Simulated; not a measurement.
# Sm2V2O8, r2SCAN +U: a self-consistent calculation at fixed positions

Program: an electronic-structure code (development build), plane waves with its own PAW datasets. The cell is a known structure type with other elements put in, at an estimated volume. It was generated, and needn't be a real material.

## Input

Lengths are in Å, energies in eV and positions fractional. Keys for the starting density, mixing and convergence are left out.

```yaml
crystal:
  lattice:
    - [0.0, 5.096999, 0.0]
    - [5.096999, 0.0, 0.0]
    - [2.5485, 2.5485, -5.676181]
  atoms:
    - { symbol: Sm, position: [0.875, 0.625, 0.75] }
    - { symbol: Sm, position: [0.125, 0.375, 0.25] }
    - { symbol: V, position: [0.375, 0.125, 0.75] }
    - { symbol: V, position: [0.625, 0.875, 0.25] }
    - { symbol: O, position: [0.7104, 0.3514, 0.5892] }
    - { symbol: O, position: [0.8514, 0.7004, 0.0892] }
    - { symbol: O, position: [0.2004, 0.0594, 0.5892] }
    - { symbol: O, position: [0.5594, 0.2104, 0.0892] }
    - { symbol: O, position: [0.2896, 0.6486, 0.4108] }
    - { symbol: O, position: [0.1486, 0.2996, 0.9108] }
    - { symbol: O, position: [0.7996, 0.9406, 0.4108] }
    - { symbol: O, position: [0.4406, 0.7896, 0.9108] }
kpoints:
  mp_grid: { grid: [4, 4, 3], shift: [0.5, 0.5, 0.5] }
magnetization:
  spin_polarized: false
scf:
  occupations: { method: fermi_dirac }
hamiltonian:
  pseudopotentials: { kind: paw }
  xc: r2scan
  hubbard:
    projectors: all-electron-ortho-atomic
    sites:
      - { species: Sm, l: f, u_eff: 6.11 }
      - { species: V, l: d, u_eff: 5.71 }
basis:
  ecutwfc: 500
```

## Result

- Free energy: -26888.9167 eV per cell, -2240.7431 eV per atom (its zero depends on the PAW datasets)
- Energy extrapolated to zero smearing: -26888.7822 eV per cell
- Valence electrons: 106
- k-points at the start of the run: 24
- Spin: not polarised

Electrons near each atom are the smooth valence density's integral over a sphere (radii in Å: Sm 1.40, V 1.40, O 0.95). The spheres may overlap, only waves up to 11 Å⁻¹ are summed, and the values aren't ionic charges.

| Atom | Electrons |
|---|---|
| Sm 1 | 13.61 |
| Sm 2 | 13.61 |
| V 3 | 14.10 |
| V 4 | 14.10 |
| O 5 | 5.77 |
| O 6 | 5.77 |
| O 7 | 5.77 |
| O 8 | 5.77 |
| O 9 | 5.77 |
| O 10 | 5.77 |
| O 11 | 5.77 |
| O 12 | 5.77 |

Eigenvalues of the Hubbard occupation matrices (for one spin):

- Sm 1 4f: 0.01 0.01 0.01 0.01 0.55 0.99 0.99
- Sm 2 4f: 0.01 0.01 0.01 0.01 0.55 0.99 0.99
- V 3 3d: 0.23 0.26 0.34 0.34 0.36
- V 4 3d: 0.23 0.26 0.34 0.34 0.36

Long-wave Fourier components of the smooth valence density, as the integral over the cell of the density times exp(-iG·r), in electrons:

| h k l | d, Å | Re | Im |
|---|---|---|---|
| 0 1 0 | 4.650 | 0.78 | 0.00 |
| 0 1 1 | 4.650 | 0.79 | 0.00 |
| 1 0 1 | 4.650 | 0.78 | 0.00 |
| 1 0 0 | 4.650 | -0.80 | 0.00 |
| 1 1 0 | 3.043 | -33.2 | 0.00 |
| 1 1 2 | 3.043 | 33.2 | 0.00 |
| 1 -1 1 | 3.043 | 33.3 | 0.00 |
| 1 -1 -1 | 3.043 | -33.2 | 0.00 |
| 0 1 -1 | 3.038 | -7.82 | 0.00 |
| 1 0 2 | 3.038 | 7.85 | 0.00 |
| 1 0 -1 | 3.038 | -7.84 | 0.00 |
| 0 1 2 | 3.038 | -7.86 | 0.00 |
| 0 0 2 | 2.838 | -16.7 | 0.00 |
| 0 2 1 | 2.549 | 8.54 | 0.00 |

A later search on this cell and these settings reached a state 3.8 meV per atom lower, so the state above isn't the ground state. Spin polarisation was switched off, and a magnetic state may lie much lower.
